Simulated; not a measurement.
# YOs2B2, a composed functional: a self-consistent calculation at fixed positions

Program: an electronic-structure code (development build), plane waves with its own PAW datasets. The cell is a known structure type with other elements put in, then strained and with its atoms displaced. It was generated, and needn't be a real material.

## Input

Lengths are in Å, energies in eV and positions fractional. Keys for the starting density, mixing and convergence are left out.

```yaml
crystal:
  lattice:
    - [0.005145, 3.871197, -0.004462]
    - [3.832791, 0.005145, -0.030613]
    - [1.954837, 1.9434, -4.49577]
  atoms:
    - { symbol: "Y", position: [0.993643, 0.015258, 0.97986] }
    - { symbol: Os, position: [0.745668, 0.260378, 0.490328] }
    - { symbol: Os, position: [0.246368, 0.761133, 0.470281] }
    - { symbol: B, position: [0.406879, 0.351553, 0.225321] }
    - { symbol: B, position: [0.601644, 0.619484, 0.779588] }
kpoints:
  mp_grid: { grid: [3, 3, 3], shift: [0, 0, 0] }
magnetization:
  spin_polarized: false
scf:
  occupations: { method: fermi_dirac, width: 0.0141 }
hamiltonian:
  pseudopotentials: { kind: paw }
  xc: { preset: r2scan0, exx: 0.126 }
basis:
  ecutwfc: 500
```

## Result

The hybrid ran on the mesh above. Its free energy and density were then corrected to a 5×5×4 mesh, by adding the change that an r2SCAN run showed between the two meshes.

- Free energy: -26965.1149 eV per cell, -5393.0230 eV per atom (its zero depends on the PAW datasets)
- Valence electrons: 49
- k-points at the start of the run: 14
- Spin: not polarised

Electrons near each atom are the smooth valence density's integral over a sphere (radii in Å: Y 1.40, Os 1.40, B 1.15). The spheres may overlap, only waves up to 11 Å⁻¹ are summed, and the values aren't ionic charges.

| Atom | Electrons |
|---|---|
| Y 1 | 9.06 |
| Os 2 | 15.21 |
| Os 3 | 15.23 |
| B 4 | 3.08 |
| B 5 | 2.83 |

Long-wave Fourier components of the smooth valence density, as its integral over the cell times exp(-iG·r), in electrons:

| h k l | d, Å | Re | Im |
|---|---|---|---|
| 0 0 1 | 4.478 | -16.1 | -2.09 |
| 1 0 1 | 3.556 | 2.49 | 0.97 |
| 1 0 0 | 3.550 | 3.38 | 0.33 |
| 0 1 1 | 3.544 | 4.65 | 0.04 |
| 0 1 0 | 3.503 | 4.01 | -0.81 |
| 1 1 1 | 2.727 | -9.25 | -0.88 |
| 1 -1 0 | 2.720 | -9.37 | -1.20 |
| 0 1 2 | 2.373 | 2.73 | 0.35 |
| 1 0 2 | 2.367 | 6.19 | 1.51 |
| 1 0 -1 | 2.361 | 5.32 | -0.44 |
| 1 1 2 | 2.343 | 17.0 | 3.39 |
| 0 1 -1 | 2.337 | 3.76 | -0.56 |
| 1 -1 -1 | 2.335 | 17.6 | -0.40 |
| 1 1 0 | 2.316 | 16.9 | -0.72 |

This state isn't known to be the ground state.
